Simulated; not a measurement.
# YK2Cu3O6, LDA: a self-consistent calculation at fixed positions

Program: an electronic-structure code (development build), plane waves with its own PAW datasets. The cell is a known structure type with other elements put in, at an estimated volume. It was generated, and needn't be a real material.

## Input

Lengths are in Å, energies in eV and positions fractional. Keys for the starting density, mixing and convergence are left out.

```yaml
crystal:
  lattice:
    - [3.81314844, 0.0, 0.0]
    - [0.0, 3.81314844, 0.0]
    - [0.0, 0.0, 11.69299757]
  atoms:
    - { symbol: "Y", position: [0.5, 0.5, 0.5] }
    - { symbol: K, position: [0.5, 0.5, 0.1951] }
    - { symbol: K, position: [0.5, 0.5, 0.8049] }
    - { symbol: Cu, position: [0.0, 0.0, 0.0] }
    - { symbol: Cu, position: [0.0, 0.0, 0.3609] }
    - { symbol: Cu, position: [0.0, 0.0, 0.6391] }
    - { symbol: O, position: [0.5, 0.0, 0.3793] }
    - { symbol: O, position: [0.0, 0.5, 0.3793] }
    - { symbol: O, position: [0.5, 0.0, 0.6207] }
    - { symbol: O, position: [0.0, 0.5, 0.6207] }
    - { symbol: O, position: [0.0, 0.0, 0.1521] }
    - { symbol: O, position: [0.0, 0.0, 0.8479] }
kpoints:
  mp_grid: { grid: [5, 5, 2], shift: [0.0, 0.0, 0.0] }
magnetization:
  spin_polarized: false
scf:
  occupations: { method: fermi_dirac, width: 0.0335 }
  lower_state_search: "off"
hamiltonian:
  pseudopotentials: { kind: paw }
  xc: lda
basis:
  ecutwfc: 420
```

## Result

- Free energy: -29738.2137 eV per cell, -2478.1845 eV per atom (its zero depends on the PAW datasets)
- Energy extrapolated to zero smearing: -29738.1860 eV per cell
- Valence electrons: 122
- k-points at the start of the run: 12
- Spin: not polarised

Electrons near each atom are the smooth valence density's integral over a sphere (radii in Å: Y 1.40, K 1.40, Cu 1.40, O 0.95). The spheres may overlap, only waves up to 11 Å⁻¹ are summed, and the values aren't ionic charges.

| Atom | Electrons |
|---|---|
| Y 1 | 9.08 |
| K 2 | 7.88 |
| K 3 | 7.88 |
| Cu 4 | 19.18 |
| Cu 5 | 19.24 |
| Cu 6 | 19.24 |
| O 7 | 5.65 |
| O 8 | 5.65 |
| O 9 | 5.65 |
| O 10 | 5.65 |
| O 11 | 5.50 |
| O 12 | 5.50 |

Long-wave Fourier components of the smooth valence density, as its integral over the cell times exp(-iG·r), in electrons:

| h k l | d, Å | Re | Im |
|---|---|---|---|
| 0 0 1 | 11.693 | -20.1 | 0.00 |
| 0 0 2 | 5.846 | 5.77 | 0.00 |
| 0 0 3 | 3.898 | 29.4 | 0.00 |
| 0 1 0 | 3.813 | 38.6 | 0.00 |
| 1 0 0 | 3.813 | 38.6 | 0.00 |
| 0 1 1 | 3.625 | 3.82 | 0.00 |
| 0 1 -1 | 3.625 | 3.82 | 0.00 |
| 1 0 1 | 3.625 | 3.82 | 0.00 |
| 1 0 -1 | 3.625 | 3.82 | 0.00 |
| 0 1 2 | 3.194 | 9.16 | 0.00 |
| 0 1 -2 | 3.194 | 9.16 | 0.00 |
| 1 0 2 | 3.194 | 9.16 | 0.00 |
| 1 0 -2 | 3.194 | 9.16 | 0.00 |
| 0 0 4 | 2.923 | -29.7 | 0.00 |

This state isn't known to be the ground state.
